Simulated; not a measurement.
# O8Sb6, PBE: a self-consistent calculation at fixed positions

Program: an electronic-structure code (development build), plane waves with its own PAW datasets. The cell is a known structure type with other elements put in, at an estimated volume. It was generated, and needn't be a real material.

## Input

Lengths are in Å, energies in eV and positions fractional. Keys for the starting density, mixing and convergence are left out.

```yaml
crystal:
  lattice:
    - [-3.938384, 3.938384, 3.938384]
    - [3.938384, -3.938384, 3.938384]
    - [3.938384, 3.938384, -3.938384]
  atoms:
    - { symbol: O, position: [0.148, 0.148, 0.148] }
    - { symbol: O, position: [0.852, 0.5, 0.0] }
    - { symbol: O, position: [0.5, 0.0, 0.352] }
    - { symbol: O, position: [0.0, 0.852, 0.5] }
    - { symbol: O, position: [0.352, 0.5, 0.0] }
    - { symbol: O, position: [0.648, 0.648, 0.648] }
    - { symbol: O, position: [0.0, 0.352, 0.5] }
    - { symbol: O, position: [0.5, 0.0, 0.852] }
    - { symbol: Sb, position: [0.25, 0.625, 0.375] }
    - { symbol: Sb, position: [0.375, 0.25, 0.625] }
    - { symbol: Sb, position: [0.75, 0.875, 0.125] }
    - { symbol: Sb, position: [0.125, 0.75, 0.875] }
    - { symbol: Sb, position: [0.625, 0.375, 0.25] }
    - { symbol: Sb, position: [0.875, 0.125, 0.75] }
kpoints:
  mp_grid: { grid: [3, 3, 3], shift: [0.5, 0.5, 0.5] }
magnetization:
  spin_polarized: false
scf:
  occupations: { method: methfessel_paxton, width: 0.0136 }
  lower_state_search: "off"
hamiltonian:
  pseudopotentials: { kind: paw }
  xc: pbe
basis:
  ecutwfc: 420
```

## Result

- Free energy: -43431.7200 eV per cell, -3102.2657 eV per atom (its zero depends on the PAW datasets)
- Energy extrapolated to zero smearing: -43431.7200 eV per cell
- Valence electrons: 138
- k-points at the start of the run: 4
- Spin: not polarised

Electrons near each atom are the smooth valence density's integral over a sphere (radii in Å: O 0.95, Sb 1.40). The spheres may overlap, only waves up to 11 Å⁻¹ are summed, and the values aren't ionic charges.

| Atom | Electrons |
|---|---|
| O 1 | 5.41 |
| O 2 | 5.41 |
| O 3 | 5.41 |
| O 4 | 5.41 |
| O 5 | 5.41 |
| O 6 | 5.41 |
| O 7 | 5.41 |
| O 8 | 5.41 |
| Sb 9 | 12.57 |
| Sb 10 | 12.57 |
| Sb 11 | 12.57 |
| Sb 12 | 12.57 |
| Sb 13 | 12.57 |
| Sb 14 | 12.57 |

Long-wave Fourier components of the smooth valence density, as its integral over the cell times exp(-iG·r), in electrons:

| h k l | d, Å | Re | Im |
|---|---|---|---|
| 0 2 -1 | 3.216 | -6.45 | 17.1 |
| 1 1 0 | 3.216 | 6.45 | 17.1 |
| 1 1 -2 | 3.216 | -6.45 | -17.1 |
| 2 0 -1 | 3.216 | 6.45 | -17.1 |
| 0 1 1 | 3.216 | 6.45 | 17.1 |
| 0 1 -2 | 3.216 | 6.45 | 17.1 |
| 1 0 1 | 3.216 | 6.45 | 17.1 |
| 1 0 -2 | 3.216 | -6.45 | -17.1 |
| 1 -2 0 | 3.216 | 6.45 | 17.1 |
| 1 -2 1 | 3.216 | -6.45 | -17.1 |
| 2 -1 0 | 3.216 | -6.45 | 17.1 |
| 2 -1 -1 | 3.216 | -6.45 | 17.1 |
| 0 0 2 | 2.785 | -4.37 | 0.00 |
| 0 2 0 | 2.785 | -4.37 | 0.00 |

This state isn't known to be the ground state.
